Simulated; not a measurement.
# H2Pd2Zr2, r2SCAN: a self-consistent calculation at fixed positions

Program: an electronic-structure code (development build), plane waves with its own PAW datasets. The cell is a known structure type with other elements put in, at an estimated volume. It was generated, and needn't be a real material.

## Input

Lengths are in Å, energies in eV and positions fractional. Keys for the starting density, mixing and convergence are left out.

```yaml
crystal:
  lattice:
    - [3.51582049, 0.0, 0.0]
    - [1.75791025, -5.38441638, 0.0]
    - [0.0, 0.0, -4.24258337]
  atoms:
    - { symbol: H, position: [0.2152, 0.5696, 0.75] }
    - { symbol: H, position: [0.7848, 0.4304, 0.25] }
    - { symbol: Pd, position: [0.571, 0.858, 0.75] }
    - { symbol: Pd, position: [0.429, 0.142, 0.25] }
    - { symbol: Zr, position: [0.86, 0.28, 0.75] }
    - { symbol: Zr, position: [0.14, 0.72, 0.25] }
kpoints:
  mp_grid: { grid: [5, 4, 4], shift: [0.0, 0.0, 0.0] }
magnetization:
  spin_polarized: false
scf:
  occupations: { method: fermi_dirac }
  lower_state_search: "off"
hamiltonian:
  pseudopotentials: { kind: paw }
  xc: r2scan
basis:
  ecutwfc: 500
```

## Result

- Free energy: -22396.7251 eV per cell, -3732.7875 eV per atom (its zero depends on the PAW datasets)
- Energy extrapolated to zero smearing: -22396.6705 eV per cell
- Valence electrons: 62
- k-points at the start of the run: 33
- Spin: not polarised

Electrons near each atom are the smooth valence density's integral over a sphere (radii in Å: H 0.66, Pd 1.40, Zr 1.40). The spheres may overlap, only waves up to 11 Å⁻¹ are summed, and the values aren't ionic charges.

| Atom | Electrons |
|---|---|
| H 1 | 0.64 |
| H 2 | 0.64 |
| Pd 3 | 17.57 |
| Pd 4 | 17.57 |
| Zr 5 | 9.93 |
| Zr 6 | 9.93 |

Long-wave Fourier components of the smooth valence density, as its integral over the cell times exp(-iG·r), in electrons:

| h k l | d, Å | Re | Im |
|---|---|---|---|
| 0 1 0 | 5.384 | 14.6 | 0.00 |
| 1 0 0 | 3.342 | -14.1 | 0.00 |
| 1 1 0 | 3.342 | -14.1 | 0.00 |
| 0 1 1 | 3.332 | -7.27 | 0.00 |
| 0 1 -1 | 3.332 | 7.27 | 0.00 |
| 0 2 0 | 2.692 | -13.2 | 0.00 |
| 1 0 1 | 2.625 | -15.3 | 0.00 |
| 1 0 -1 | 2.625 | 15.3 | 0.00 |
| 1 1 1 | 2.625 | 15.3 | 0.00 |
| 1 1 -1 | 2.625 | -15.3 | 0.00 |
| 1 -1 0 | 2.512 | -13.3 | 0.00 |
| 1 2 0 | 2.512 | -13.3 | 0.00 |
| 0 2 1 | 2.273 | -19.3 | 0.00 |
| 0 2 -1 | 2.273 | 19.3 | 0.00 |

This state isn't known to be the ground state.
